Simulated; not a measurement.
# Hg3Ru3As3, a composed functional: a self-consistent calculation at fixed positions

Program: an electronic-structure code (development build), plane waves with its own PAW datasets. The cell is a known structure type with other elements put in, at an estimated volume. It was generated, and needn't be a real material.

## Input

Lengths are in Å, energies in eV and positions fractional. Keys for the starting density, mixing and convergence are left out.

```yaml
crystal:
  lattice:
    - [7.129987, 0.0, 0.0]
    - [-3.564994, 6.174752, 0.0]
    - [0.0, 0.0, 3.954842]
  atoms:
    - { symbol: Hg, position: [0.594, 0.0, 0.5] }
    - { symbol: Hg, position: [0.406, 0.406, 0.5] }
    - { symbol: Hg, position: [0.0, 0.594, 0.5] }
    - { symbol: Ru, position: [0.257, 0.0, 0.0] }
    - { symbol: Ru, position: [0.743, 0.743, 0.0] }
    - { symbol: Ru, position: [0.0, 0.257, 0.0] }
    - { symbol: As, position: [0.0, 0.0, 0.5] }
    - { symbol: As, position: [0.3333, 0.6667, 0.0] }
    - { symbol: As, position: [0.6667, 0.3333, 0.0] }
kpoints:
  mp_grid: { grid: [3, 3, 5], shift: [0.0, 0.0, 0.0] }
magnetization:
  spin_polarized: false
scf:
  occupations: { method: fermi_dirac, width: 0.0563 }
  lower_state_search: "off"
hamiltonian:
  pseudopotentials: { kind: paw }
  xc: { exchange: b88, correlation: pbe }
basis:
  ecutwfc: 420
```

## Result

- Free energy: -73848.5742 eV per cell, -8205.3971 eV per atom (its zero depends on the PAW datasets)
- Energy extrapolated to zero smearing: -73848.5169 eV per cell
- Valence electrons: 153
- k-points at the start of the run: 12
- Spin: not polarised

Electrons near each atom are the smooth valence density's integral over a sphere (radii in Å: Hg 1.40, Ru 1.40, As 1.40). The spheres may overlap, only waves up to 11 Å⁻¹ are summed, and the values aren't ionic charges.

| Atom | Electrons |
|---|---|
| Hg 1 | 18.55 |
| Hg 2 | 18.55 |
| Hg 3 | 18.55 |
| Ru 4 | 14.88 |
| Ru 5 | 14.88 |
| Ru 6 | 14.88 |
| As 7 | 14.09 |
| As 8 | 13.96 |
| As 9 | 13.96 |

Long-wave Fourier components of the smooth valence density, as its integral over the cell times exp(-iG·r), in electrons:

| h k l | d, Å | Re | Im |
|---|---|---|---|
| 0 1 0 | 6.175 | 1.15 | 0.00 |
| 1 0 0 | 6.175 | 1.15 | 0.00 |
| 1 -1 0 | 6.175 | 1.13 | 0.00 |
| 0 0 1 | 3.955 | 2.06 | 0.00 |
| 1 1 0 | 3.565 | 2.99 | 5.73 |
| 1 -2 0 | 3.565 | 2.99 | 5.73 |
| 2 -1 0 | 3.565 | 2.99 | -5.73 |
| 0 1 1 | 3.330 | -2.77 | 0.00 |
| 0 1 -1 | 3.330 | -2.77 | 0.00 |
| 1 0 1 | 3.330 | -2.77 | 0.00 |
| 1 0 -1 | 3.330 | -2.77 | 0.00 |
| 1 -1 1 | 3.330 | -2.78 | 0.00 |
| 1 -1 -1 | 3.330 | -2.78 | 0.00 |
| 0 2 0 | 3.087 | 12.7 | 0.00 |

This state isn't known to be the ground state.
